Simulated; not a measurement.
# Ca2Mo2O8, RPBE: a self-consistent calculation at fixed positions

Program: an electronic-structure code (development build), plane waves with its own PAW datasets. The cell is strained, with displaced atoms. It was generated, and needn't be a real material.

## Input

Lengths are in Å, energies in eV and positions fractional. Keys for the starting density, mixing and convergence are left out.

```yaml
crystal:
  lattice:
    - [-0.061511, 5.3234, -0.014156]
    - [5.249481, -0.061511, -0.033012]
    - [2.630098, 2.646431, -6.071095]
  atoms:
    - { symbol: Ca, position: [0.859902, 0.61081, 0.763203] }
    - { symbol: Ca, position: [0.131114, 0.368865, 0.245531] }
    - { symbol: Mo, position: [0.369225, 0.114323, 0.761922] }
    - { symbol: Mo, position: [0.613705, 0.881008, 0.258519] }
    - { symbol: O, position: [0.209226, 0.349817, 0.587918] }
    - { symbol: O, position: [0.861868, 0.20719, 0.098927] }
    - { symbol: O, position: [0.710595, 0.067424, 0.577946] }
    - { symbol: O, position: [0.571182, 0.713029, 0.077921] }
    - { symbol: O, position: [0.780095, 0.631903, 0.415928] }
    - { symbol: O, position: [0.134235, 0.793437, 0.916278] }
    - { symbol: O, position: [0.304869, 0.937243, 0.41418] }
    - { symbol: O, position: [0.446736, 0.301934, 0.913753] }
kpoints:
  mp_grid: { grid: [4, 4, 3], shift: [0.5, 0.0, 0.5] }
magnetization:
  spin_polarized: false
scf:
  occupations: { method: fermi_dirac }
  lower_state_search: "off"
hamiltonian:
  pseudopotentials: { kind: paw }
  xc: rpbe
basis:
  ecutwfc: 420
```

## Result

- Free energy: -18132.2135 eV per cell, -1511.0178 eV per atom (its zero depends on the PAW datasets)
- Energy extrapolated to zero smearing: -18132.2135 eV per cell
- Valence electrons: 96
- k-points at the start of the run: 24
- Spin: not polarised

Electrons near each atom are the smooth valence density's integral over a sphere (radii in Å: Ca 1.40, Mo 1.40, O 0.95). The spheres may overlap, only waves up to 11 Å⁻¹ are summed, and the values aren't ionic charges.

| Atom | Electrons |
|---|---|
| Ca 1 | 8.39 |
| Ca 2 | 8.39 |
| Mo 3 | 13.67 |
| Mo 4 | 13.96 |
| O 5 | 5.66 |
| O 6 | 5.72 |
| O 7 | 5.64 |
| O 8 | 5.67 |
| O 9 | 5.66 |
| O 10 | 5.75 |
| O 11 | 5.81 |
| O 12 | 5.71 |

Long-wave Fourier components of the smooth valence density, as its integral over the cell times exp(-iG·r), in electrons:

| h k l | d, Å | Re | Im |
|---|---|---|---|
| 0 0 1 | 6.047 | 0.94 | -0.37 |
| 1 0 1 | 4.881 | 8.52 | -0.23 |
| 1 0 0 | 4.862 | -8.93 | 0.47 |
| 0 1 1 | 4.836 | 6.27 | -0.56 |
| 0 1 0 | 4.793 | 7.68 | -0.90 |
| 1 -1 0 | 3.781 | -0.28 | -0.08 |
| 1 1 1 | 3.694 | -0.20 | 0.92 |
| 1 0 2 | 3.222 | 9.71 | -1.45 |
| 0 1 2 | 3.216 | -12.7 | 1.85 |
| 1 -1 -1 | 3.213 | -27.1 | -2.62 |
| 1 0 -1 | 3.205 | -9.50 | -0.75 |
| 1 -1 1 | 3.199 | 29.2 | -0.67 |
| 0 1 -1 | 3.178 | -10.5 | 1.13 |
| 1 1 2 | 3.170 | 26.9 | -0.20 |

This state isn't known to be the ground state.
